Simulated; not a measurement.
# LuCd, a composed functional: a self-consistent calculation at fixed positions

Program: an electronic-structure code (development build), plane waves with its own PAW datasets. The cell is a known structure type with other elements put in, then strained and with its atoms displaced. It was generated, and needn't be a real material.

## Input

Lengths are in Å, energies in eV and positions fractional. Keys for the starting density, mixing and convergence are left out.

```yaml
crystal:
  lattice:
    - [3.819792, 0.007764, -0.004471]
    - [0.007764, 3.777404, 0.004012]
    - [-0.004471, 0.004012, 3.819751]
  atoms:
    - { symbol: Lu, position: [0.90103, 0.036079, 0.953769] }
    - { symbol: Cd, position: [0.583039, 0.499537, 0.55303] }
kpoints:
  mp_grid: { grid: [5, 5, 5], shift: [0.0, 0.0, 0.0] }
magnetization:
  spin_polarized: false
scf:
  occupations: { method: cold, width: 0.0217 }
  lower_state_search: "off"
hamiltonian:
  pseudopotentials: { kind: paw }
  xc: { exchange: { slater: 0.73, rpbe: 0.27 }, correlation: pbe }
basis:
  ecutwfc: 420
```

## Result

- Free energy: -22617.1744 eV per cell, -11308.5872 eV per atom (its zero depends on the PAW datasets)
- Energy extrapolated to zero smearing: -22617.1743 eV per cell
- Valence electrons: 45
- k-points at the start of the run: 63
- Spin: not polarised

Electrons near each atom are the smooth valence density's integral over a sphere (radii in Å: Lu 1.40, Cd 1.40). The spheres may overlap, only waves up to 11 Å⁻¹ are summed, and the values aren't ionic charges.

| Atom | Electrons |
|---|---|
| Lu 1 | 22.81 |
| Cd 2 | 18.87 |

Long-wave Fourier components of the smooth valence density, as its integral over the cell times exp(-iG·r), in electrons:

| h k l | d, Å | Re | Im |
|---|---|---|---|
| 1 0 0 | 3.820 | 2.29 | 19.0 |
| 0 0 1 | 3.820 | 3.89 | 10.6 |
| 0 1 0 | 3.777 | 3.35 | -4.38 |
| 1 0 -1 | 2.704 | 27.4 | 2.90 |
| 1 0 1 | 2.698 | 17.8 | 3.30 |
| 1 1 0 | 2.691 | 25.5 | 0.03 |
| 0 1 1 | 2.689 | 27.6 | -2.99 |
| 0 1 -1 | 2.683 | 25.5 | -3.80 |
| 1 -1 0 | 2.680 | 21.2 | 5.77 |
| 1 1 -1 | 2.200 | 3.69 | 3.32 |
| 1 1 1 | 2.200 | 4.01 | 16.4 |
| 1 -1 -1 | 2.197 | 1.70 | 9.25 |
| 1 -1 1 | 2.191 | -0.81 | 20.2 |
| 2 0 0 | 1.910 | 8.16 | 3.90 |

This state isn't known to be the ground state.
